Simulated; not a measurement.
# MnWRh2, a composed functional: a self-consistent calculation at fixed positions

Program: an electronic-structure code (development build), plane waves with its own PAW datasets. The cell is a known structure type with other elements put in, then strained and with its atoms displaced. It was generated, and needn't be a real material.

## Input

Lengths are in Å, energies in eV and positions fractional. Keys for the starting density, mixing and convergence are left out.

```yaml
crystal:
  lattice:
    - [-0.035079, 2.96863, 2.996711]
    - [2.873089, 0.01423, 2.947401]
    - [2.851013, 2.897245, 0.036306]
  atoms:
    - { symbol: Mn, position: [0.483465, 0.531557, 0.470961] }
    - { symbol: W, position: [0.981744, 0.964357, 0.031516] }
    - { symbol: Rh, position: [0.296403, 0.249331, 0.206627] }
    - { symbol: Rh, position: [0.746228, 0.749006, 0.740226] }
kpoints:
  mp_grid: { grid: [5, 5, 5], shift: [0.0, 0.0, 0.0] }
magnetization:
  spin_polarized: false
scf:
  occupations: { method: cold, width: 0.0157 }
  lower_state_search: "off"
hamiltonian:
  pseudopotentials: { kind: paw }
  xc:
    exchange: { pbe: { weight: 1.0, kappa: 0.52, mu: 0.2277 } }
    correlation: lda
basis:
  ecutwfc: 420
```

## Result

- Free energy: -27290.6934 eV per cell, -6822.6734 eV per atom (its zero depends on the PAW datasets)
- Energy extrapolated to zero smearing: -27290.6933 eV per cell
- Valence electrons: 63
- k-points at the start of the run: 63
- Spin: not polarised

Electrons near each atom are the smooth valence density's integral over a sphere (radii in Å: Mn 1.40, W 1.40, Rh 1.40). The spheres may overlap, only waves up to 11 Å⁻¹ are summed, and the values aren't ionic charges.

| Atom | Electrons |
|---|---|
| Mn 1 | 15.27 |
| W 2 | 13.10 |
| Rh 3 | 17.04 |
| Rh 4 | 17.02 |

Long-wave Fourier components of the smooth valence density, as its integral over the cell times exp(-iG·r), in electrons:

| h k l | d, Å | Re | Im |
|---|---|---|---|
| 1 0 0 | 3.430 | -6.55 | 0.30 |
| 1 1 1 | 3.375 | -1.68 | 0.23 |
| 0 1 0 | 3.356 | -2.92 | 4.09 |
| 0 0 1 | 3.321 | -0.48 | -3.25 |
| 1 1 0 | 2.953 | -3.61 | 4.19 |
| 1 0 1 | 2.925 | -3.97 | 1.64 |
| 0 1 1 | 2.879 | -3.10 | -3.56 |
| 2 1 1 | 2.109 | 26.1 | 1.26 |
| 1 -1 0 | 2.072 | 25.4 | -0.07 |
| 1 0 -1 | 2.066 | 24.6 | -3.34 |
| 1 2 1 | 2.057 | 25.5 | 1.22 |
| 0 1 -1 | 2.048 | 24.5 | -3.42 |
| 1 1 2 | 2.032 | 24.8 | 4.60 |
| 2 1 0 | 1.795 | -0.59 | 0.34 |

This state isn't known to be the ground state.
